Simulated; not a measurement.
# ThCl6Cs2, PBEsol: a self-consistent calculation at fixed positions

Program: an electronic-structure code (development build), plane waves with its own PAW datasets. The cell is a known structure type with other elements put in, at an estimated volume, with no exact symmetry. It was generated, and needn't be a real material.

## Input

Lengths are in Å, energies in eV and positions fractional. Keys for the starting density, mixing and convergence are left out.

```yaml
crystal:
  lattice:
    - [7.78844529, -0.01979792, -0.03875313]
    - [-3.91136853, 6.73221878, -0.10654254]
    - [-0.03073179, -0.1153034, 6.04021629]
  atoms:
    - { symbol: Th, position: [0.018072, 0.014139, 0.001681] }
    - { symbol: Cl, position: [0.178254, 0.828889, 0.257218] }
    - { symbol: Cl, position: [0.173283, 0.353005, 0.264311] }
    - { symbol: Cl, position: [0.641801, 0.828059, 0.260893] }
    - { symbol: Cl, position: [0.814928, 0.170572, 0.753739] }
    - { symbol: Cl, position: [0.368685, 0.187435, 0.752127] }
    - { symbol: Cl, position: [0.826642, 0.649775, 0.746602] }
    - { symbol: Cs, position: [0.327874, 0.665591, 0.746378] }
    - { symbol: Cs, position: [0.661913, 0.330355, 0.256834] }
kpoints:
  mp_grid: { grid: [3, 3, 3], shift: [0.0, 0.5, 0.5] }
magnetization:
  spin_polarized: false
scf:
  occupations: { method: methfessel_paxton, width: 0.0169 }
  lower_state_search: "off"
hamiltonian:
  pseudopotentials: { kind: paw }
  xc: pbesol
basis:
  ecutwfc: 420
```

## Result

- Free energy: -30610.9989 eV per cell, -3401.2221 eV per atom (its zero depends on the PAW datasets)
- Energy extrapolated to zero smearing: -30610.9989 eV per cell
- Valence electrons: 72
- k-points at the start of the run: 14
- Spin: not polarised

Electrons near each atom are the smooth valence density's integral over a sphere (radii in Å: Th 1.40, Cl 1.28, Cs 1.40). The spheres may overlap, only waves up to 11 Å⁻¹ are summed, and the values aren't ionic charges.

| Atom | Electrons |
|---|---|
| Th 1 | 8.35 |
| Cl 2 | 6.17 |
| Cl 3 | 6.19 |
| Cl 4 | 6.15 |
| Cl 5 | 6.16 |
| Cl 6 | 6.17 |
| Cl 7 | 6.17 |
| Cs 8 | 6.67 |
| Cs 9 | 6.67 |

Long-wave Fourier components of the smooth valence density, as its integral over the cell times exp(-iG·r), in electrons:

| h k l | d, Å | Re | Im |
|---|---|---|---|
| 1 -1 0 | 6.754 | 4.97 | -0.35 |
| 1 0 0 | 6.722 | 4.84 | -0.78 |
| 0 1 0 | 6.719 | 5.98 | -1.01 |
| 0 0 1 | 6.037 | 6.96 | -0.06 |
| 0 1 -1 | 4.577 | 6.01 | -0.33 |
| 1 0 -1 | 4.555 | 8.40 | -0.36 |
| 1 -1 1 | 4.524 | 8.06 | -0.69 |
| 1 -1 -1 | 4.478 | 4.97 | -0.32 |
| 1 0 1 | 4.431 | 4.83 | -0.73 |
| 0 1 1 | 4.408 | 7.93 | -1.50 |
| 2 -1 0 | 3.894 | 5.77 | -0.49 |
| 1 -2 0 | 3.892 | 5.47 | 0.71 |
| 1 1 0 | 3.874 | 5.52 | 0.26 |
| 2 -2 0 | 3.377 | -11.9 | -0.74 |

This state isn't known to be the ground state.
